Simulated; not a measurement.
# Se2Mn2, HSE06: a self-consistent calculation at fixed positions

Program: an electronic-structure code (development build), plane waves with its own PAW datasets. The cell is a known structure type with other elements put in, at an estimated volume. It was generated, and needn't be a real material.

## Input

Lengths are in Å, energies in eV and positions fractional. Keys for the starting density, mixing and convergence are left out.

```yaml
crystal:
  lattice:
    - [1.846959, 3.199024, 0.0]
    - [-1.846959, 3.199024, 0.0]
    - [0.0, 0.0, 6.043492]
  atoms:
    - { symbol: Se, position: [0.0, 0.0, 0.0] }
    - { symbol: Se, position: [0.0, 0.0, 0.5] }
    - { symbol: Mn, position: [0.3333, 0.3334, 0.25], spin: 4.5 }
    - { symbol: Mn, position: [0.6666, 0.6667, 0.75], spin: -4.5 }
kpoints:
  mp_grid: { grid: [3, 3, 2], shift: [0, 0, 0] }
magnetization:
  spin_polarized: true
scf:
  occupations: { method: fermi_dirac }
hamiltonian:
  pseudopotentials: { kind: paw }
  xc: hse06
basis:
  ecutwfc: 420
```

## Result

The hybrid ran on the mesh above. Its free energy and density were then corrected to a 6×6×3 mesh, by adding the change that a PBE run showed between the two meshes.

- Free energy: -18739.1980 eV per cell, -4684.7995 eV per atom (its zero depends on the PAW datasets)
- Valence electrons: 62
- k-points at the start of the run: 10
- Spin: collinear
- Total spin moment of the cell: about 0.0 μB

Electrons near each atom are the smooth valence density's integral over a sphere (radii in Å: Se 1.40, Mn 1.40). The spheres may overlap, only waves up to 11 Å⁻¹ are summed, and the values aren't ionic charges. The spin moments are the program's own, from other spheres that don't overlap.

| Atom | Electrons | Spin moment, μB |
|---|---|---|
| Se 1 | 15.42 | 0.00 |
| Se 2 | 15.42 | 0.00 |
| Mn 3 | 14.06 | 4.24 |
| Mn 4 | 14.06 | -4.24 |

Long-wave Fourier components of the smooth valence density, as its integral over the cell times exp(-iG·r), in electrons:

| h k l | d, Å | Re | Im |
|---|---|---|---|
| 0 1 0 | 3.199 | 12.2 | 0.01 |
| 1 0 0 | 3.199 | 12.2 | -0.01 |
| 1 1 0 | 3.199 | 12.2 | 0.00 |
| 0 0 2 | 3.022 | 1.35 | 0.00 |
| 0 1 1 | 2.827 | -17.3 | 0.01 |
| 0 1 -1 | 2.827 | 17.3 | -0.01 |
| 1 0 1 | 2.827 | -17.3 | -0.01 |
| 1 0 -1 | 2.827 | 17.3 | 0.01 |
| 1 1 1 | 2.827 | 17.3 | 0.00 |
| 1 1 -1 | 2.827 | -17.3 | 0.00 |
| 0 1 2 | 2.197 | 25.3 | 0.00 |
| 0 1 -2 | 2.197 | 25.3 | 0.00 |
| 1 0 2 | 2.197 | 25.3 | 0.00 |
| 1 0 -2 | 2.197 | 25.3 | 0.00 |

This state isn't known to be the ground state.
